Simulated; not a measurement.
# ErPt3, r2SCAN +U: a self-consistent calculation at fixed positions

Program: an electronic-structure code (development build), plane waves with its own PAW datasets. The cell matches entry 1524324 of the Crystallography Open Database, at 0.992 times its volume per atom.

## Input

Lengths are in Å, energies in eV and positions fractional. Keys for the starting density, mixing and convergence are left out.

```yaml
crystal:
  lattice:
    - [4.041025, 0.0, 0.0]
    - [0.0, 4.041025, 0.0]
    - [0.0, 0.0, 4.041025]
  atoms:
    - { symbol: Er, position: [0.0, 0.0, 0.0] }
    - { symbol: Pt, position: [0.0, 0.5, 0.5] }
    - { symbol: Pt, position: [0.5, 0.0, 0.5] }
    - { symbol: Pt, position: [0.5, 0.5, 0.0] }
kpoints:
  mp_grid: { grid: [5, 5, 5], shift: [0.0, 0.0, 0.0] }
magnetization:
  spin_polarized: false
scf:
  occupations: { method: methfessel_paxton, width: 0.0271 }
hamiltonian:
  pseudopotentials: { kind: paw }
  xc: r2scan
  hubbard:
    projectors: all-electron-ortho-atomic
    sites: [{ species: Pt, l: d, u_eff: 2.07 }]
basis:
  ecutwfc: 500
```

## Result

- Free energy: -49707.6830 eV per cell, -12426.9208 eV per atom (its zero depends on the PAW datasets)
- Energy extrapolated to zero smearing: -49707.6831 eV per cell
- Valence electrons: 76
- k-points at the start of the run: 63 (the crystal's symmetry wasn't imposed)
- Spin: not polarised

Electrons near each atom are the smooth valence density's integral over a sphere (radii in Å: Er 1.40, Pt 1.40). The spheres may overlap, only waves up to 11 Å⁻¹ are summed, and the values aren't ionic charges.

| Atom | Electrons |
|---|---|
| Er 1 | 20.23 |
| Pt 2 | 17.14 |
| Pt 3 | 17.14 |
| Pt 4 | 17.14 |

Eigenvalues of the Hubbard occupation matrices (for one spin):

- Pt 2 5d: 0.87 0.88 0.91 0.94 0.95
- Pt 3 5d: 0.87 0.88 0.91 0.94 0.95
- Pt 4 5d: 0.87 0.88 0.91 0.94 0.95

Long-wave Fourier components of the smooth valence density, as its integral over the cell times exp(-iG·r), in electrons:

| h k l | d, Å | Re | Im |
|---|---|---|---|
| 0 0 1 | 4.041 | 3.49 | 0.00 |
| 0 1 0 | 4.041 | 3.49 | 0.00 |
| 1 0 0 | 4.041 | 3.49 | 0.00 |
| 0 1 1 | 2.857 | 3.59 | 0.00 |
| 0 1 -1 | 2.857 | 3.59 | 0.00 |
| 1 0 1 | 2.857 | 3.59 | 0.00 |
| 1 0 -1 | 2.857 | 3.59 | 0.00 |
| 1 1 0 | 2.857 | 3.59 | 0.00 |
| 1 -1 0 | 2.857 | 3.59 | 0.00 |
| 1 1 1 | 2.333 | 36.4 | 0.00 |
| 1 1 -1 | 2.333 | 36.4 | 0.00 |
| 1 -1 1 | 2.333 | 36.4 | 0.00 |
| 1 -1 -1 | 2.333 | 36.4 | 0.00 |
| 0 0 2 | 2.021 | 29.8 | 0.00 |

This state isn't known to be the ground state.
